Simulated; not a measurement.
# Sn2Zr6, a composed functional: a self-consistent calculation at fixed positions

Program: an electronic-structure code (development build), plane waves with its own PAW datasets. The cell matches entry 1528001 of the Crystallography Open Database, at 0.983 times its volume per atom.

## Input

Lengths are in Å, energies in eV and positions fractional. Keys for the starting density, mixing and convergence are left out.

```yaml
crystal:
  lattice:
    - [5.598554, 0.0, 0.0]
    - [0.0, 5.598554, 0.0]
    - [0.0, 0.0, 5.598554]
  atoms:
    - { symbol: Sn, position: [0.0, 0.0, 0.0] }
    - { symbol: Sn, position: [0.5, 0.5, 0.5] }
    - { symbol: Zr, position: [0.25, 0.0, 0.5] }
    - { symbol: Zr, position: [0.5, 0.75, 0.0] }
    - { symbol: Zr, position: [0.75, 0.0, 0.5] }
    - { symbol: Zr, position: [0.5, 0.25, 0.0] }
    - { symbol: Zr, position: [0.0, 0.5, 0.75] }
    - { symbol: Zr, position: [0.0, 0.5, 0.25] }
kpoints:
  mp_grid: { grid: [2, 2, 2], shift: [0, 0, 0] }
magnetization:
  spin_polarized: false
scf:
  occupations: { method: fermi_dirac }
hamiltonian:
  pseudopotentials: { kind: paw }
  xc:
    exchange: pbe
    correlation: pbe
    exx: { coeff: 0.481, omega: 0.211 }
basis:
  ecutwfc: 420
```

## Result

The hybrid ran on the mesh above. Its free energy and density were then corrected to a 3×3×3 mesh, by adding the change that a PBE run showed between the two meshes.

- Free energy: -37196.5013 eV per cell, -4649.5627 eV per atom (its zero depends on the PAW datasets)
- Valence electrons: 100
- k-points at the start of the run: 4
- Spin: not polarised

Electrons near each atom are the smooth valence density's integral over a sphere (radii in Å: Sn 1.40, Zr 1.40). The spheres may overlap, only waves up to 11 Å⁻¹ are summed, and the values aren't ionic charges.

| Atom | Electrons |
|---|---|
| Sn 1 | 12.47 |
| Sn 2 | 12.47 |
| Zr 3 | 10.03 |
| Zr 4 | 10.03 |
| Zr 5 | 10.03 |
| Zr 6 | 10.03 |
| Zr 7 | 10.03 |
| Zr 8 | 10.03 |

Long-wave Fourier components of the smooth valence density, as its integral over the cell times exp(-iG·r), in electrons:

| h k l | d, Å | Re | Im |
|---|---|---|---|
| 0 1 1 | 3.959 | 4.52 | 0.00 |
| 0 1 -1 | 3.959 | 4.52 | 0.00 |
| 1 0 1 | 3.959 | 4.52 | 0.00 |
| 1 0 -1 | 3.959 | 4.52 | 0.00 |
| 1 1 0 | 3.959 | 4.52 | 0.00 |
| 1 -1 0 | 3.959 | 4.52 | 0.00 |
| 0 0 2 | 2.799 | 26.3 | 0.00 |
| 0 2 0 | 2.799 | 26.3 | 0.00 |
| 2 0 0 | 2.799 | 26.3 | 0.00 |
| 0 1 2 | 2.504 | 18.1 | 0.00 |
| 0 1 -2 | 2.504 | 18.1 | 0.00 |
| 0 2 1 | 2.504 | -18.1 | 0.00 |
| 0 2 -1 | 2.504 | -18.1 | 0.00 |
| 1 0 2 | 2.504 | -18.1 | 0.00 |

This state isn't known to be the ground state.
